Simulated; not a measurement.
# ClBr6YCs2, PBE: a self-consistent calculation at fixed positions

Program: an electronic-structure code (development build), plane waves with its own PAW datasets. The cell is a known structure type with other elements put in, at an estimated volume. It was generated, and needn't be a real material.

## Input

Lengths are in Å, energies in eV and positions fractional. Keys for the starting density, mixing and convergence are left out.

```yaml
crystal:
  lattice:
    - [0.0, 5.673534, 5.673534]
    - [5.673534, 0.0, 5.673534]
    - [5.673534, 5.673534, 0.0]
  atoms:
    - { symbol: Cl, position: [0.5, 0.5, 0.5] }
    - { symbol: Br, position: [0.7554, 0.2446, 0.2446] }
    - { symbol: Br, position: [0.2446, 0.7554, 0.2446] }
    - { symbol: Br, position: [0.2446, 0.7554, 0.7554] }
    - { symbol: Br, position: [0.7554, 0.2446, 0.7554] }
    - { symbol: Br, position: [0.2446, 0.2446, 0.7554] }
    - { symbol: Br, position: [0.7554, 0.7554, 0.2446] }
    - { symbol: "Y", position: [0.0, 0.0, 0.0] }
    - { symbol: Cs, position: [0.25, 0.25, 0.25] }
    - { symbol: Cs, position: [0.75, 0.75, 0.75] }
kpoints:
  mp_grid: { grid: [3, 3, 3], shift: [0.0, 0.0, 0.0] }
magnetization:
  spin_polarized: false
scf:
  occupations: { method: fermi_dirac }
  lower_state_search: "off"
hamiltonian:
  pseudopotentials: { kind: paw }
  xc: pbe
basis:
  ecutwfc: 420
```

## Result

- Free energy: -32982.1665 eV per cell, -3298.2167 eV per atom (its zero depends on the PAW datasets)
- Energy extrapolated to zero smearing: -32982.0645 eV per cell
- Valence electrons: 78
- k-points at the start of the run: 4
- Spin: not polarised

Electrons near each atom are the smooth valence density's integral over a sphere (radii in Å: Cl 1.28, Br 1.40, Y 1.40, Cs 1.40). The spheres may overlap, only waves up to 11 Å⁻¹ are summed, and the values aren't ionic charges.

| Atom | Electrons |
|---|---|
| Cl 1 | 5.99 |
| Br 2 | 6.05 |
| Br 3 | 6.05 |
| Br 4 | 6.05 |
| Br 5 | 6.05 |
| Br 6 | 6.05 |
| Br 7 | 6.05 |
| Y 8 | 8.86 |
| Cs 9 | 6.67 |
| Cs 10 | 6.67 |

Long-wave Fourier components of the smooth valence density, as its integral over the cell times exp(-iG·r), in electrons:

| h k l | d, Å | Re | Im |
|---|---|---|---|
| 0 0 1 | 6.551 | 4.13 | 0.00 |
| 0 1 0 | 6.551 | 4.13 | 0.00 |
| 1 0 0 | 6.551 | 4.13 | 0.00 |
| 1 1 1 | 6.551 | 4.13 | 0.00 |
| 0 1 1 | 5.673 | 12.6 | 0.00 |
| 1 0 1 | 5.673 | 12.6 | 0.00 |
| 1 1 0 | 5.673 | 12.6 | 0.00 |
| 0 1 -1 | 4.012 | 12.2 | 0.00 |
| 1 0 -1 | 4.012 | 12.2 | 0.00 |
| 1 1 2 | 4.012 | 12.2 | 0.00 |
| 1 -1 0 | 4.012 | 12.2 | 0.00 |
| 1 2 1 | 4.012 | 12.2 | 0.00 |
| 2 1 1 | 4.012 | 12.2 | 0.00 |
| 0 1 2 | 3.421 | 1.63 | 0.00 |

This state isn't known to be the ground state.
